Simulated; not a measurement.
# P2Li2Be2, a composed functional: a self-consistent calculation at fixed positions

Program: an electronic-structure code (development build), plane waves with its own PAW datasets. The cell is a known structure type with other elements put in, at an estimated volume. It was generated, and needn't be a real material.

## Input

Lengths are in Å, energies in eV and positions fractional. Keys for the starting density, mixing and convergence are left out.

```yaml
crystal:
  lattice:
    - [3.630733, 0.0, 0.0]
    - [0.0, 3.630733, 0.0]
    - [0.0, 0.0, 6.022814]
  atoms:
    - { symbol: P, position: [0.0, 0.5, 0.7783] }
    - { symbol: P, position: [0.5, 0.0, 0.2217] }
    - { symbol: Li, position: [0.0, 0.5, 0.353] }
    - { symbol: Li, position: [0.5, 0.0, 0.647] }
    - { symbol: Be, position: [0.0, 0.0, 0.0] }
    - { symbol: Be, position: [0.5, 0.5, 0.0] }
kpoints:
  mp_grid: { grid: [3, 3, 2], shift: [0, 0, 0] }
magnetization:
  spin_polarized: false
scf:
  occupations: { method: fermi_dirac }
hamiltonian:
  pseudopotentials: { kind: paw }
  xc: { exchange: pbe, correlation: pbe, exx: { coeff: 0.115 } }
basis:
  ecutwfc: 420
```

## Result

The hybrid ran on the mesh above. Its free energy and density were then corrected to a 5×5×3 mesh, by adding the change that a PBE run showed between the two meshes.

- Free energy: -2110.8245 eV per cell, -351.8041 eV per atom (its zero depends on the PAW datasets)
- Valence electrons: 20
- k-points at the start of the run: 6
- Spin: not polarised

Electrons near each atom are the smooth valence density's integral over a sphere (radii in Å: P 1.39, Li 1.40, Be 1.31). The spheres may overlap, only waves up to 11 Å⁻¹ are summed, and the values aren't ionic charges.

| Atom | Electrons |
|---|---|
| P 1 | 4.74 |
| P 2 | 4.74 |
| Li 3 | 2.76 |
| Li 4 | 2.76 |
| Be 5 | 2.15 |
| Be 6 | 2.15 |

Long-wave Fourier components of the smooth valence density, as its integral over the cell times exp(-iG·r), in electrons:

| h k l | d, Å | Re | Im |
|---|---|---|---|
| 0 0 1 | 6.023 | 1.28 | 0.00 |
| 0 1 1 | 3.109 | 0.00 | -0.94 |
| 0 1 -1 | 3.109 | 0.00 | 0.94 |
| 1 0 1 | 3.109 | 0.00 | 0.94 |
| 1 0 -1 | 3.109 | 0.00 | -0.94 |
| 0 0 2 | 3.011 | -3.37 | 0.00 |
| 1 1 0 | 2.567 | -5.12 | 0.00 |
| 1 -1 0 | 2.567 | -5.12 | 0.00 |
| 1 1 1 | 2.362 | 2.12 | 0.00 |
| 1 1 -1 | 2.362 | 2.12 | 0.00 |
| 1 -1 1 | 2.362 | 2.12 | 0.00 |
| 1 -1 -1 | 2.362 | 2.12 | 0.00 |
| 0 1 2 | 2.318 | 0.00 | -3.69 |
| 0 1 -2 | 2.318 | 0.00 | 3.69 |

This state isn't known to be the ground state.
